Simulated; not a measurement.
# CoV2O6, r2SCAN +U: a self-consistent calculation at fixed positions

Program: an electronic-structure code (development build), plane waves with its own PAW datasets. The cell is disordered. It was generated, and needn't be a real material.

## Input

Lengths are in Å, energies in eV and positions fractional. Keys for the starting density, mixing and convergence are left out.

```yaml
crystal:
  lattice:
    - [5.023341, -0.446252, 0.522772]
    - [-0.48477, 4.824152, 0.058982]
    - [0.189206, -0.637932, 4.740579]
  atoms:
    - { symbol: Co, position: [0.37771, 0.533086, 0.444039] }
    - { symbol: V, position: [0.163225, 0.019124, 0.714657] }
    - { symbol: V, position: [0.868362, 0.344665, 0.273147] }
    - { symbol: O, position: [0.237705, 0.51533, 0.912736] }
    - { symbol: O, position: [0.681964, 0.186263, 0.780665] }
    - { symbol: O, position: [0.41185, 0.862476, 0.057815] }
    - { symbol: O, position: [0.777999, 0.861311, 0.073939] }
    - { symbol: O, position: [0.587629, 0.516297, 0.974643] }
    - { symbol: O, position: [0.767892, 0.842616, 0.462765] }
kpoints:
  mp_grid: { grid: [4, 4, 4], shift: [0.5, 0.5, 0.5] }
magnetization:
  spin_polarized: false
scf:
  occupations: { method: fermi_dirac }
  lower_state_search: "off"
hamiltonian:
  pseudopotentials: { kind: paw }
  xc: r2scan
  hubbard:
    projectors: atomic
    sites:
      - { species: Co, l: d, u_eff: 5.46 }
      - { species: V, l: d, u_eff: 5.44 }
basis:
  ecutwfc: 500
```

## Result

- Free energy: -14341.4203 eV per cell, -1593.4911 eV per atom (its zero depends on the PAW datasets)
- Energy extrapolated to zero smearing: -14341.3289 eV per cell
- Valence electrons: 79
- k-points at the start of the run: 32
- Spin: not polarised

Electrons near each atom are the smooth valence density's integral over a sphere (radii in Å: Co 1.39, V 1.40, O 0.95). The spheres may overlap, only waves up to 11 Å⁻¹ are summed, and the values aren't ionic charges.

| Atom | Electrons |
|---|---|
| Co 1 | 16.14 |
| V 2 | 11.41 |
| V 3 | 11.47 |
| O 4 | 5.42 |
| O 5 | 5.37 |
| O 6 | 5.34 |
| O 7 | 5.36 |
| O 8 | 5.34 |
| O 9 | 5.40 |

Eigenvalues of the Hubbard occupation matrices (for one spin):

- Co 1 3d: 0.12 0.92 0.97 0.99 0.99
- V 2 3d: 0.05 0.06 0.09 0.74 0.93
- V 3 3d: 0.06 0.07 0.09 0.78 0.90

Long-wave Fourier components of the smooth valence density, as the integral over the cell of the density times exp(-iG·r), in electrons:

| h k l | d, Å | Re | Im |
|---|---|---|---|
| 1 0 0 | 4.938 | -7.41 | -1.58 |
| 0 1 0 | 4.741 | -8.65 | 1.75 |
| 0 0 1 | 4.707 | -2.58 | -1.88 |
| 1 -1 0 | 3.753 | 6.66 | 14.1 |
| 1 0 1 | 3.659 | 10.8 | 6.44 |
| 0 1 -1 | 3.519 | 3.59 | -12.5 |
| 1 -1 1 | 3.231 | 2.72 | 0.09 |
| 1 0 -1 | 3.201 | -10.4 | 5.36 |
| 0 1 1 | 3.187 | 8.13 | 14.5 |
| 1 1 0 | 3.163 | 16.0 | -2.20 |
| 1 -1 -1 | 2.707 | -18.5 | -10.4 |
| 1 1 1 | 2.649 | -8.94 | -2.11 |
| 1 1 -1 | 2.602 | -4.18 | -8.12 |
| 2 0 0 | 2.469 | -13.5 | 10.7 |

This state isn't known to be the ground state. Spin polarisation was switched off, and a magnetic state may lie much lower.
